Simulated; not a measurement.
# K2Zn2P2F2, PBEsol: a self-consistent calculation at fixed positions

Program: an electronic-structure code (development build), plane waves with its own PAW datasets. The cell is a known structure type with other elements put in, then strained and with its atoms displaced. It was generated, and needn't be a real material.

## Input

Lengths are in Å, energies in eV and positions fractional. Keys for the starting density, mixing and convergence are left out.

```yaml
crystal:
  lattice:
    - [4.012201, -0.003589, -0.007351]
    - [-0.003589, 4.004322, 0.00081]
    - [-0.016727, 0.001843, 9.094704]
  atoms:
    - { symbol: K, position: [0.262796, 0.279777, 0.335559] }
    - { symbol: K, position: [0.745399, 0.730435, 0.664568] }
    - { symbol: Zn, position: [0.281688, 0.780497, 0.999512] }
    - { symbol: Zn, position: [0.7337, 0.231615, 0.006791] }
    - { symbol: P, position: [0.742322, 0.774263, 0.141449] }
    - { symbol: P, position: [0.273752, 0.267025, 0.842397] }
    - { symbol: F, position: [0.208955, 0.735448, 0.517405] }
    - { symbol: F, position: [0.788539, 0.226846, 0.517925] }
kpoints:
  mp_grid: { grid: [5, 5, 2], shift: [0.5, 0.5, 0.5] }
magnetization:
  spin_polarized: false
scf:
  occupations: { method: cold, width: 0.0742 }
  lower_state_search: "off"
hamiltonian:
  pseudopotentials: { kind: paw }
  xc: pbesol
basis:
  ecutwfc: 420
```

## Result

- Free energy: -12676.2171 eV per cell, -1584.5271 eV per atom (its zero depends on the PAW datasets)
- Energy extrapolated to zero smearing: -12676.2172 eV per cell
- Valence electrons: 66
- k-points at the start of the run: 25
- Spin: not polarised

Electrons near each atom are the smooth valence density's integral over a sphere (radii in Å: K 1.40, Zn 1.40, P 1.39, F 0.96). The spheres may overlap, only waves up to 11 Å⁻¹ are summed, and the values aren't ionic charges.

| Atom | Electrons |
|---|---|
| K 1 | 7.90 |
| K 2 | 8.01 |
| Zn 3 | 11.56 |
| Zn 4 | 11.59 |
| P 5 | 4.59 |
| P 6 | 4.33 |
| F 7 | 6.63 |
| F 8 | 6.62 |

Long-wave Fourier components of the smooth valence density, as its integral over the cell times exp(-iG·r), in electrons:

| h k l | d, Å | Re | Im |
|---|---|---|---|
| 0 0 1 | 9.095 | 5.74 | 1.38 |
| 0 0 2 | 4.547 | 24.4 | -3.88 |
| 1 0 0 | 4.012 | -1.06 | 0.28 |
| 0 1 0 | 4.004 | 1.47 | 0.05 |
| 1 0 -1 | 3.676 | 0.09 | -0.09 |
| 1 0 1 | 3.666 | -11.5 | 0.73 |
| 0 1 1 | 3.665 | -2.98 | -0.17 |
| 0 1 -1 | 3.664 | 10.1 | 0.24 |
| 0 0 3 | 3.032 | 13.2 | 2.10 |
| 1 0 -2 | 3.014 | -12.6 | 1.30 |
| 0 1 2 | 3.006 | 15.0 | -0.62 |
| 0 1 -2 | 3.005 | -7.64 | 1.11 |
| 1 0 2 | 3.003 | 13.5 | -0.53 |
| 1 -1 0 | 2.837 | -13.9 | 1.63 |

This state isn't known to be the ground state.
